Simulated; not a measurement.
# Ca2Mg4As3Bi, PBE: a self-consistent calculation at fixed positions

Program: an electronic-structure code (development build), plane waves with its own PAW datasets. The cell is a crystal's, with a point defect. It was generated, and needn't be a real material.

## Input

Lengths are in Å, energies in eV and positions fractional. Keys for the starting density, mixing and convergence are left out.

```yaml
crystal:
  lattice:
    - [6.728815, 3.791349, -0.03877]
    - [-2.206781, 3.728723, -0.026765]
    - [2.251156, 3.703569, 7.275043]
  atoms:
    - { symbol: Ca, position: [0.979408, 0.007127, 0.969049] }
    - { symbol: Ca, position: [0.51431, 0.513197, 0.944185] }
    - { symbol: Mg, position: [0.375663, 0.719256, 0.620506] }
    - { symbol: Mg, position: [0.841839, 0.215612, 0.686518] }
    - { symbol: Mg, position: [0.211619, 0.912101, 0.288807] }
    - { symbol: Mg, position: [0.626438, 0.294254, 0.425173] }
    - { symbol: As, position: [0.05784, 0.362775, 0.193623] }
    - { symbol: As, position: [0.502844, 0.846968, 0.280228] }
    - { symbol: Bi, position: [0.44722, 0.134134, 0.752328] }
    - { symbol: As, position: [0.989332, 0.578589, 0.757288] }
kpoints:
  mp_grid: { grid: [3, 4, 3], shift: [0.0, 0.0, 0.0] }
magnetization:
  spin_polarized: false
scf:
  occupations: { method: fermi_dirac }
  lower_state_search: "off"
hamiltonian:
  pseudopotentials: { kind: paw }
  xc: pbe
basis:
  ecutwfc: 420
```

## Result

- Free energy: -38296.5882 eV per cell, -3829.6588 eV per atom (its zero depends on the PAW datasets)
- Energy extrapolated to zero smearing: -38296.5832 eV per cell
- Valence electrons: 120
- k-points at the start of the run: 19
- Spin: not polarised

Electrons near each atom are the smooth valence density's integral over a sphere (radii in Å: Ca 1.40, Mg 1.40, As 1.40, Bi 1.40). The spheres may overlap, only waves up to 11 Å⁻¹ are summed, and the values aren't ionic charges.

| Atom | Electrons |
|---|---|
| Ca 1 | 8.53 |
| Ca 2 | 8.54 |
| Mg 3 | 9.31 |
| Mg 4 | 9.12 |
| Mg 5 | 9.15 |
| Mg 6 | 9.11 |
| As 7 | 14.07 |
| As 8 | 14.23 |
| Bi 9 | 13.40 |
| As 10 | 14.29 |

Long-wave Fourier components of the smooth valence density, as its integral over the cell times exp(-iG·r), in electrons:

| h k l | d, Å | Re | Im |
|---|---|---|---|
| 0 0 1 | 7.307 | -0.79 | 6.68 |
| 1 0 0 | 6.856 | -5.15 | -7.30 |
| 1 0 1 | 6.798 | 6.05 | 0.59 |
| 0 1 0 | 4.167 | 0.19 | -4.66 |
| 1 0 -1 | 4.139 | 22.9 | -4.85 |
| 0 1 1 | 4.139 | 2.15 | -10.8 |
| 1 0 2 | 4.101 | -12.0 | -1.76 |
| 2 0 1 | 3.861 | -17.4 | 4.77 |
| 1 -1 0 | 3.813 | -27.0 | 4.25 |
| 1 1 1 | 3.744 | -26.8 | 5.02 |
| 0 0 2 | 3.654 | -36.4 | 1.48 |
| 2 0 0 | 3.428 | 39.8 | 3.34 |
| 2 0 2 | 3.399 | -1.27 | -1.13 |
| 1 -1 1 | 3.388 | 33.6 | -0.48 |

This state isn't known to be the ground state.
